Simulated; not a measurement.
# Rb2WSe4, PBE: a self-consistent calculation at fixed positions

Program: an electronic-structure code (development build), plane waves with its own PAW datasets. The cell is a known structure type with other elements put in, at an estimated volume. It was generated, and needn't be a real material.

## Input

Lengths are in Å, energies in eV and positions fractional. Keys for the starting density, mixing and convergence are left out.

```yaml
crystal:
  lattice:
    - [0.0, 5.195656, 0.0]
    - [5.195656, 0.0, 0.0]
    - [2.597828, 2.597828, -7.966773]
  atoms:
    - { symbol: Rb, position: [0.362, 0.362, 0.276] }
    - { symbol: Rb, position: [0.638, 0.638, 0.724] }
    - { symbol: W, position: [0.0, 0.0, 0.0] }
    - { symbol: Se, position: [0.6544, 0.1544, 0.6912] }
    - { symbol: Se, position: [0.1544, 0.6544, 0.6912] }
    - { symbol: Se, position: [0.3456, 0.8456, 0.3088] }
    - { symbol: Se, position: [0.8456, 0.3456, 0.3088] }
kpoints:
  mp_grid: { grid: [4, 4, 3], shift: [0.0, 0.0, 0.5] }
magnetization:
  spin_polarized: false
scf:
  occupations: { method: fermi_dirac, width: 0.042 }
  lower_state_search: "off"
hamiltonian:
  pseudopotentials: { kind: paw }
  xc: pbe
basis:
  ecutwfc: 420
```

## Result

- Free energy: -38783.1853 eV per cell, -5540.4550 eV per atom (its zero depends on the PAW datasets)
- Energy extrapolated to zero smearing: -38783.1420 eV per cell
- Valence electrons: 96
- k-points at the start of the run: 17
- Spin: not polarised

Electrons near each atom are the smooth valence density's integral over a sphere (radii in Å: Rb 1.40, W 1.40, Se 1.40). The spheres may overlap, only waves up to 11 Å⁻¹ are summed, and the values aren't ionic charges.

| Atom | Electrons |
|---|---|
| Rb 1 | 7.84 |
| Rb 2 | 7.84 |
| W 3 | 11.58 |
| Se 4 | 14.88 |
| Se 5 | 14.88 |
| Se 6 | 14.88 |
| Se 7 | 14.88 |

Long-wave Fourier components of the smooth valence density, as its integral over the cell times exp(-iG·r), in electrons:

| h k l | d, Å | Re | Im |
|---|---|---|---|
| 0 0 1 | 7.967 | -11.8 | 0.00 |
| 0 1 0 | 4.940 | 2.26 | 0.00 |
| 0 1 1 | 4.940 | 2.26 | 0.00 |
| 1 0 0 | 4.940 | 2.26 | 0.00 |
| 1 0 1 | 4.940 | 2.26 | 0.00 |
| 0 0 2 | 3.983 | -38.9 | 0.00 |
| 0 1 2 | 3.714 | 17.8 | 0.00 |
| 0 1 -1 | 3.714 | 17.8 | 0.00 |
| 1 0 2 | 3.714 | 17.8 | 0.00 |
| 1 0 -1 | 3.714 | 17.8 | 0.00 |
| 1 1 1 | 3.674 | -29.8 | 0.00 |
| 1 -1 0 | 3.674 | -29.8 | 0.00 |
| 1 1 0 | 3.336 | 23.1 | 0.00 |
| 1 1 2 | 3.336 | 23.1 | 0.00 |

This state isn't known to be the ground state.
